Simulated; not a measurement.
# Ba2CoO6W, a composed functional: a self-consistent calculation at fixed positions

Program: an electronic-structure code (development build), plane waves with its own PAW datasets. The cell is disordered. It was generated, and needn't be a real material.

## Input

Lengths are in Å, energies in eV and positions fractional. Keys for the starting density, mixing and convergence are left out.

```yaml
crystal:
  lattice:
    - [5.149617, -0.467492, -0.128877]
    - [0.296179, 5.786318, 0.014997]
    - [0.512837, -0.24676, 4.995525]
  atoms:
    - { symbol: Ba, position: [0.574515, 0.829289, 0.042151] }
    - { symbol: Ba, position: [0.039799, 0.760649, 0.505339] }
    - { symbol: Co, position: [0.87911, 0.211526, 0.772862] }
    - { symbol: O, position: [0.26019, 0.165655, 0.158473] }
    - { symbol: O, position: [0.524541, 0.282043, 0.981114] }
    - { symbol: O, position: [0.936729, 0.188762, 0.234146] }
    - { symbol: O, position: [0.188356, 0.193864, 0.491385] }
    - { symbol: O, position: [0.420666, 0.043272, 0.636926] }
    - { symbol: O, position: [0.310267, 0.454846, 0.181491] }
    - { symbol: W, position: [0.521444, 0.446444, 0.5659] }
kpoints:
  mp_grid: { grid: [4, 3, 4], shift: [0.5, 0.0, 0.5] }
magnetization:
  spin_polarized: false
scf:
  occupations: { method: fermi_dirac }
  lower_state_search: "off"
hamiltonian:
  pseudopotentials: { kind: paw }
  xc: { exchange: { rpbe: 0.36, b88: 0.64 }, correlation: lyp }
basis:
  ecutwfc: 420
```

## Result

- Free energy: -30855.9722 eV per cell, -3085.5972 eV per atom (its zero depends on the PAW datasets)
- Energy extrapolated to zero smearing: -30855.7784 eV per cell
- Valence electrons: 87
- k-points at the start of the run: 24
- Spin: not polarised

Electrons near each atom are the smooth valence density's integral over a sphere (radii in Å: Ba 1.40, Co 1.39, O 0.95, W 1.40). The spheres may overlap, only waves up to 11 Å⁻¹ are summed, and the values aren't ionic charges.

| Atom | Electrons |
|---|---|
| Ba 1 | 7.52 |
| Ba 2 | 7.52 |
| Co 3 | 16.47 |
| O 4 | 5.53 |
| O 5 | 5.56 |
| O 6 | 5.45 |
| O 7 | 5.56 |
| O 8 | 5.51 |
| O 9 | 5.57 |
| W 10 | 12.15 |

Long-wave Fourier components of the smooth valence density, as its integral over the cell times exp(-iG·r), in electrons:

| h k l | d, Å | Re | Im |
|---|---|---|---|
| 0 1 0 | 5.785 | 2.45 | -28.9 |
| 1 0 0 | 5.152 | -4.94 | -1.64 |
| 0 0 1 | 5.008 | -5.90 | 7.59 |
| 1 -1 0 | 3.919 | 8.64 | 6.31 |
| 0 1 -1 | 3.860 | -3.49 | -5.78 |
| 1 1 0 | 3.780 | 11.1 | -4.61 |
| 1 0 1 | 3.743 | -17.7 | 6.94 |
| 0 1 1 | 3.717 | 11.3 | 0.33 |
| 1 0 -1 | 3.456 | 10.6 | 4.57 |
| 1 -1 1 | 3.224 | -5.51 | -1.28 |
| 1 1 1 | 3.067 | 1.84 | 11.6 |
| 1 1 -1 | 2.969 | -7.77 | -10.2 |
| 1 -1 -1 | 2.964 | -5.04 | 20.6 |
| 0 2 0 | 2.893 | -14.9 | -5.98 |

This state isn't known to be the ground state.
